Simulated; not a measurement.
# Pr6Li7Si2, PBE: a self-consistent calculation at fixed positions

Program: an electronic-structure code (development build), plane waves with its own PAW datasets. The system is an isolated atom, molecule or cluster in a periodic box.

## Input

Lengths are in Å, energies in eV and positions fractional. Keys for the starting density, mixing and convergence are left out.

```yaml
crystal:
  lattice:
    - [15.451644, 0.0, 0.0]
    - [0.0, 12.474647, 0.0]
    - [0.0, 0.0, 15.313457]
  atoms:
    - { symbol: Pr, position: [0.52768928, 0.485103914, 0.581291127] }
    - { symbol: Li, position: [0.6872332, 0.622778168, 0.618593742] }
    - { symbol: Li, position: [0.335469776, 0.398539286, 0.59328226] }
    - { symbol: Li, position: [0.575262115, 0.367254341, 0.750281868] }
    - { symbol: Li, position: [0.449289542, 0.659179867, 0.459668015] }
    - { symbol: Li, position: [0.420071084, 0.556746313, 0.752662942] }
    - { symbol: Pr, position: [0.766300048, 0.45487376, 0.739940353] }
    - { symbol: Li, position: [0.491299248, 0.710529016, 0.666895956] }
    - { symbol: Pr, position: [0.625001953, 0.289470984, 0.405152276] }
    - { symbol: Li, position: [0.56898738, 0.397631223, 0.23580884] }
    - { symbol: Pr, position: [0.289285428, 0.514072458, 0.4203424] }
    - { symbol: Pr, position: [0.664981714, 0.593584434, 0.380279311] }
    - { symbol: Pr, position: [0.233699952, 0.475723386, 0.76419116] }
    - { symbol: Si, position: [0.592741359, 0.586168127, 0.755325928] }
    - { symbol: Si, position: [0.731154304, 0.442763512, 0.529442102] }
kpoints:
  mp_grid: { grid: [1, 1, 1], shift: [0.0, 0.0, 0.0] }
magnetization:
  spin_polarized: false
scf:
  occupations: { method: fermi_dirac }
  lower_state_search: "off"
hamiltonian:
  pseudopotentials: { kind: paw }
  xc: pbe
total_charge: -1
basis:
  ecutwfc: 420
```

## Result

- Free energy: -44290.8228 eV per cell, -2952.7215 eV per atom (its zero depends on the PAW datasets)
- Energy extrapolated to zero smearing: -44288.6216 eV per cell
- Valence electrons: 108
- k-points at the start of the run: 1
- Spin: not polarised

Electrons near each atom are the smooth valence density's integral over a sphere (radii in Å: Pr 1.40, Li 1.40, Si 1.40). The spheres may overlap, only waves up to 11 Å⁻¹ are summed, and the values aren't ionic charges.

| Atom | Electrons |
|---|---|
| Pr 1 | 10.39 |
| Li 2 | 2.64 |
| Li 3 | 2.50 |
| Li 4 | 2.46 |
| Li 5 | 2.46 |
| Li 6 | 2.57 |
| Pr 7 | 10.39 |
| Li 8 | 2.49 |
| Pr 9 | 10.39 |
| Li 10 | 2.38 |
| Pr 11 | 10.38 |
| Pr 12 | 10.37 |
| Pr 13 | 10.38 |
| Si 14 | 3.05 |
| Si 15 | 2.98 |

Long-wave Fourier components of the smooth valence density, as its integral over the cell times exp(-iG·r), in electrons:

| h k l | d, Å | Re | Im |
|---|---|---|---|
| 1 0 0 | 15.452 | -48.2 | 16.0 |
| 0 0 1 | 15.313 | -53.4 | 22.6 |
| 0 1 0 | 12.475 | -82.2 | -7.19 |
| 1 0 1 | 10.877 | 33.7 | -12.4 |
| 1 0 -1 | 10.877 | 27.4 | -8.24 |
| 1 1 0 | 9.706 | 37.7 | -4.94 |
| 1 -1 0 | 9.706 | 27.3 | -7.27 |
| 0 1 1 | 9.672 | 37.8 | -21.0 |
| 0 1 -1 | 9.672 | 38.6 | 26.0 |
| 1 1 1 | 8.198 | -17.9 | 3.90 |
| 1 1 -1 | 8.198 | -30.1 | 0.72 |
| 1 -1 1 | 8.198 | -22.8 | 10.8 |
| 1 -1 -1 | 8.198 | -11.9 | 0.12 |
| 2 0 0 | 7.726 | -21.8 | -22.9 |

This state isn't known to be the ground state.
